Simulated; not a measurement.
# S2Tb2F2, a composed functional: a self-consistent calculation at fixed positions

Program: an electronic-structure code (development build), plane waves with its own PAW datasets. The cell is a known structure type with other elements put in, at an estimated volume. It was generated, and needn't be a real material.

## Input

Lengths are in Å, energies in eV and positions fractional. Keys for the starting density, mixing and convergence are left out.

```yaml
crystal:
  lattice:
    - [3.97005076, 0.0, 0.0]
    - [0.0, 3.97005076, 0.0]
    - [0.0, 0.0, 6.90762845]
  atoms:
    - { symbol: S, position: [0.25, 0.25, 0.6493] }
    - { symbol: S, position: [0.75, 0.75, 0.3507] }
    - { symbol: Tb, position: [0.25, 0.25, 0.22921], spin: 6.0 }
    - { symbol: Tb, position: [0.75, 0.75, 0.77079], spin: -6.0 }
    - { symbol: F, position: [0.75, 0.25, 0.0] }
    - { symbol: F, position: [0.25, 0.75, 0.0] }
kpoints:
  mp_grid: { grid: [3, 3, 2], shift: [0, 0, 0] }
magnetization:
  spin_polarized: true
scf:
  occupations: { method: fermi_dirac }
hamiltonian:
  pseudopotentials: { kind: paw }
  xc:
    exchange: pbe
    correlation: pbe
    exx: { coeff: 0.184, omega: 0.263 }
total_charge: -2
basis:
  ecutwfc: 420
```

## Result

The hybrid ran on the mesh above. Its free energy and density were then corrected to a 5×5×3 mesh, by adding the change that a PBE run showed between the two meshes.

- Free energy: -23298.8300 eV per cell, -3883.1383 eV per atom (its zero depends on the PAW datasets)
- Valence electrons: 66
- Spin: collinear
- Total spin moment of the cell: about 0.0 μB

Electrons near each atom are the smooth valence density's integral over a sphere (radii in Å: S 1.32, Tb 1.40, F 0.96). The spheres may overlap, only waves up to 11 Å⁻¹ are summed, and the values aren't ionic charges. The spin moments are the program's own, from other spheres that don't overlap.

| Atom | Electrons | Spin moment, μB |
|---|---|---|
| S 1 | 5.56 | 0.01 |
| S 2 | 5.56 | -0.01 |
| Tb 3 | 17.02 | 5.14 |
| Tb 4 | 17.02 | -5.14 |
| F 5 | 6.79 | 0.00 |
| F 6 | 6.79 | 0.00 |

Long-wave Fourier components of the smooth valence density, as its integral over the cell times exp(-iG·r), in electrons:

| h k l | d, Å | Re | Im |
|---|---|---|---|
| 0 0 1 | 6.908 | 11.5 | 0.00 |
| 0 0 2 | 3.454 | -15.4 | 0.00 |
| 0 1 1 | 3.442 | -20.1 | 0.00 |
| 0 1 -1 | 3.442 | 20.1 | 0.00 |
| 1 0 1 | 3.442 | -20.1 | 0.00 |
| 1 0 -1 | 3.442 | 20.1 | 0.00 |
| 1 1 0 | 2.807 | -16.4 | 0.00 |
| 1 -1 0 | 2.807 | 16.4 | 0.00 |
| 0 1 2 | 2.606 | -9.31 | 0.00 |
| 0 1 -2 | 2.606 | 9.31 | 0.00 |
| 1 0 2 | 2.606 | -9.31 | 0.00 |
| 1 0 -2 | 2.606 | 9.31 | 0.00 |
| 1 1 1 | 2.601 | 9.80 | 0.00 |
| 1 1 -1 | 2.601 | 9.80 | 0.00 |

This state isn't known to be the ground state. An open f shell has many self-consistent states, and a run often ends in a higher one.
